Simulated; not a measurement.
# Hf4O6, a composed functional: a self-consistent calculation at fixed positions

Program: an electronic-structure code (development build), plane waves with its own PAW datasets. The cell is a known structure type with other elements put in, then strained and with its atoms displaced. It was generated, and needn't be a real material.

## Input

Lengths are in Å, energies in eV and positions fractional. Keys for the starting density, mixing and convergence are left out.

```yaml
crystal:
  lattice:
    - [-0.327628, 5.558641, 3.516777]
    - [3.914261, -0.192387, 3.476356]
    - [4.077731, -0.134574, -3.649075]
  atoms:
    - { symbol: Hf, position: [0.502243, 0.247402, 0.245322] }
    - { symbol: Hf, position: [0.50474, 0.752821, 0.757065] }
    - { symbol: O, position: [0.13184, 0.126823, 0.859917] }
    - { symbol: O, position: [0.861163, 0.253481, 0.738313] }
    - { symbol: O, position: [0.850846, 0.857398, 0.124933] }
    - { symbol: O, position: [0.160122, 0.732488, 0.273084] }
    - { symbol: O, position: [0.285435, 0.861152, 0.134836] }
    - { symbol: O, position: [0.709693, 0.140079, 0.859625] }
    - { symbol: Hf, position: [0.001856, 0.286928, 0.263682] }
    - { symbol: Hf, position: [0.002173, 0.702397, 0.699342] }
kpoints:
  mp_grid: { grid: [3, 4, 4], shift: [0.5, 0.0, 0.5] }
magnetization:
  spin_polarized: false
scf:
  occupations: { method: fermi_dirac, width: 0.0726 }
  lower_state_search: "off"
hamiltonian:
  pseudopotentials: { kind: paw }
  xc:
    exchange: { pbe: { weight: 1.0, kappa: 0.682, mu: 0.2524 } }
    correlation: lda
total_charge: 2
basis:
  ecutwfc: 420
```

## Result

- Free energy: -66847.1459 eV per cell, -6684.7146 eV per atom (its zero depends on the PAW datasets)
- Energy extrapolated to zero smearing: -66847.0706 eV per cell
- Valence electrons: 138
- k-points at the start of the run: 24
- Spin: not polarised

Electrons near each atom are the smooth valence density's integral over a sphere (radii in Å: Hf 1.40, O 0.95). The spheres may overlap, only waves up to 11 Å⁻¹ are summed, and the values aren't ionic charges.

| Atom | Electrons |
|---|---|
| Hf 1 | 23.44 |
| Hf 2 | 23.45 |
| O 3 | 5.58 |
| O 4 | 5.59 |
| O 5 | 5.47 |
| O 6 | 5.51 |
| O 7 | 5.54 |
| O 8 | 5.51 |
| Hf 9 | 23.49 |
| Hf 10 | 23.48 |

Long-wave Fourier components of the smooth valence density, as its integral over the cell times exp(-iG·r), in electrons:

| h k l | d, Å | Re | Im |
|---|---|---|---|
| 1 0 0 | 5.572 | 10.7 | 0.35 |
| 1 0 -1 | 4.969 | 2.39 | 0.98 |
| 0 1 0 | 4.836 | 2.30 | -0.04 |
| 0 0 1 | 4.801 | 5.68 | -0.58 |
| 1 1 0 | 4.585 | 0.23 | -0.42 |
| 0 1 1 | 3.982 | -46.1 | -3.86 |
| 1 1 -1 | 3.560 | -5.25 | -3.59 |
| 1 -1 -1 | 3.379 | 13.9 | 4.18 |
| 2 0 -1 | 3.131 | -13.5 | -0.42 |
| 1 -1 0 | 3.126 | -16.1 | 1.16 |
| 1 1 1 | 3.116 | 12.4 | -4.86 |
| 0 1 -1 | 3.026 | 57.9 | -3.24 |
| 1 0 1 | 3.006 | -14.9 | 0.69 |
| 2 1 -1 | 2.974 | 58.3 | -5.90 |

This state isn't known to be the ground state.
